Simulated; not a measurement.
# CoTiO3, r2SCAN0: a self-consistent calculation at fixed positions

Program: an electronic-structure code (development build), plane waves with its own PAW datasets. The cell is a known structure type with other elements put in, at an estimated volume. It was generated, and needn't be a real material.

## Input

Lengths are in Å, energies in eV and positions fractional. Keys for the starting density, mixing and convergence are left out.

```yaml
crystal:
  lattice:
    - [3.51123929, 0.0, 0.0]
    - [0.0, 3.51123929, 0.0]
    - [0.0, 0.0, 3.51123929]
  atoms:
    - { symbol: Co, position: [0.0, 0.0, 0.0], spin: 3.0 }
    - { symbol: Ti, position: [0.5, 0.5, 0.5], spin: 1.0 }
    - { symbol: O, position: [0.0, 0.5, 0.5], spin: 0.0 }
    - { symbol: O, position: [0.5, 0.0, 0.5], spin: 0.0 }
    - { symbol: O, position: [0.5, 0.5, 0.0], spin: 0.0 }
kpoints:
  mp_grid: { grid: [5, 5, 5], shift: [0, 0, 0] }
magnetization:
  spin_polarized: true
scf:
  occupations: { method: fermi_dirac }
hamiltonian:
  pseudopotentials: { kind: paw }
  xc: r2scan0
basis:
  ecutwfc: 500
```

## Result

- Free energy: -9337.5844 eV per cell, -1867.5169 eV per atom (its zero depends on the PAW datasets)
- Energy extrapolated to zero smearing: -9337.5844 eV per cell
- Valence electrons: 47
- k-points at the start of the run: 10
- Spin: collinear
- Total spin moment of the cell: about 3.0 μB

Electrons near each atom are the smooth valence density's integral over a sphere (radii in Å: Co 1.39, Ti 1.40, O 0.95). The spheres may overlap, only waves up to 11 Å⁻¹ are summed, and the values aren't ionic charges. The spin moments are the program's own, from other spheres that don't overlap.

| Atom | Electrons | Spin moment, μB |
|---|---|---|
| Co 1 | 15.59 | 2.80 |
| Ti 2 | 14.71 | 0.00 |
| O 3 | 6.03 | 0.05 |
| O 4 | 6.03 | 0.05 |
| O 5 | 6.03 | 0.05 |

Long-wave Fourier components of the smooth valence density, as the integral over the cell of the density times exp(-iG·r), in electrons:

| h k l | d, Å | Re | Im |
|---|---|---|---|
| 0 0 1 | 3.511 | 0.22 | 0.00 |
| 0 1 0 | 3.511 | 0.22 | 0.00 |
| 1 0 0 | 3.511 | 0.22 | 0.00 |
| 0 1 1 | 2.483 | 13.3 | 0.00 |
| 0 1 -1 | 2.483 | 13.3 | 0.00 |
| 1 0 1 | 2.483 | 13.3 | 0.00 |
| 1 0 -1 | 2.483 | 13.3 | 0.00 |
| 1 1 0 | 2.483 | 13.3 | 0.00 |
| 1 -1 0 | 2.483 | 13.3 | 0.00 |
| 1 1 1 | 2.027 | 14.4 | 0.00 |
| 1 1 -1 | 2.027 | 14.4 | 0.00 |
| 1 -1 1 | 2.027 | 14.4 | 0.00 |
| 1 -1 -1 | 2.027 | 14.4 | 0.00 |
| 0 0 2 | 1.756 | 20.3 | 0.00 |

This state isn't known to be the ground state. A hybrid can settle in a wrong state on a partly filled d or f shell, so these values are doubtful.
